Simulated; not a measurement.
# Lu2SO2, PBE: a self-consistent calculation at fixed positions

Program: an electronic-structure code (development build), plane waves with its own PAW datasets. The cell is a known structure type with other elements put in, at an estimated volume. It was generated, and needn't be a real material.

## Input

Lengths are in Å, energies in eV and positions fractional. Keys for the starting density, mixing and convergence are left out.

```yaml
crystal:
  lattice:
    - [1.959921, 3.394681, 0.0]
    - [-1.959921, 3.394681, 0.0]
    - [0.0, 0.0, 6.776625]
  atoms:
    - { symbol: Lu, position: [0.3333, 0.3334, 0.29] }
    - { symbol: Lu, position: [0.6667, 0.6666, 0.71] }
    - { symbol: S, position: [0.0, 0.0, 0.0] }
    - { symbol: O, position: [0.3333, 0.3334, 0.64] }
    - { symbol: O, position: [0.6667, 0.6666, 0.36] }
kpoints:
  mp_grid: { grid: [5, 5, 3], shift: [0.0, 0.0, 0.0] }
magnetization:
  spin_polarized: false
scf:
  occupations: { method: gaussian, width: 0.0131 }
  lower_state_search: "off"
hamiltonian:
  pseudopotentials: { kind: paw }
  xc: pbe
basis:
  ecutwfc: 420
```

## Result

- Free energy: -31511.7734 eV per cell, -6302.3547 eV per atom (its zero depends on the PAW datasets)
- Energy extrapolated to zero smearing: -31511.7734 eV per cell
- Valence electrons: 68
- k-points at the start of the run: 24
- Spin: not polarised

Electrons near each atom are the smooth valence density's integral over a sphere (radii in Å: Lu 1.40, S 1.32, O 0.95). The spheres may overlap, only waves up to 11 Å⁻¹ are summed, and the values aren't ionic charges.

| Atom | Electrons |
|---|---|
| Lu 1 | 22.79 |
| Lu 2 | 22.79 |
| S 3 | 5.34 |
| O 4 | 5.67 |
| O 5 | 5.67 |

Long-wave Fourier components of the smooth valence density, as its integral over the cell times exp(-iG·r), in electrons:

| h k l | d, Å | Re | Im |
|---|---|---|---|
| 0 0 1 | 6.777 | -13.3 | 0.00 |
| 0 1 0 | 3.395 | -20.0 | 0.00 |
| 1 1 0 | 3.395 | -20.0 | 0.00 |
| 1 0 0 | 3.395 | -20.0 | 0.00 |
| 0 0 2 | 3.388 | -30.6 | 0.00 |
| 0 1 1 | 3.035 | -12.8 | 0.00 |
| 0 1 -1 | 3.035 | 32.9 | 0.00 |
| 1 0 1 | 3.035 | -12.8 | 0.00 |
| 1 0 -1 | 3.035 | 32.9 | 0.00 |
| 1 1 1 | 3.035 | 32.9 | 0.00 |
| 1 1 -1 | 3.035 | -12.8 | 0.00 |
| 0 1 2 | 2.398 | 21.2 | 0.00 |
| 0 1 -2 | 2.398 | 9.26 | 0.00 |
| 1 1 2 | 2.398 | 9.25 | 0.00 |

This state isn't known to be the ground state.
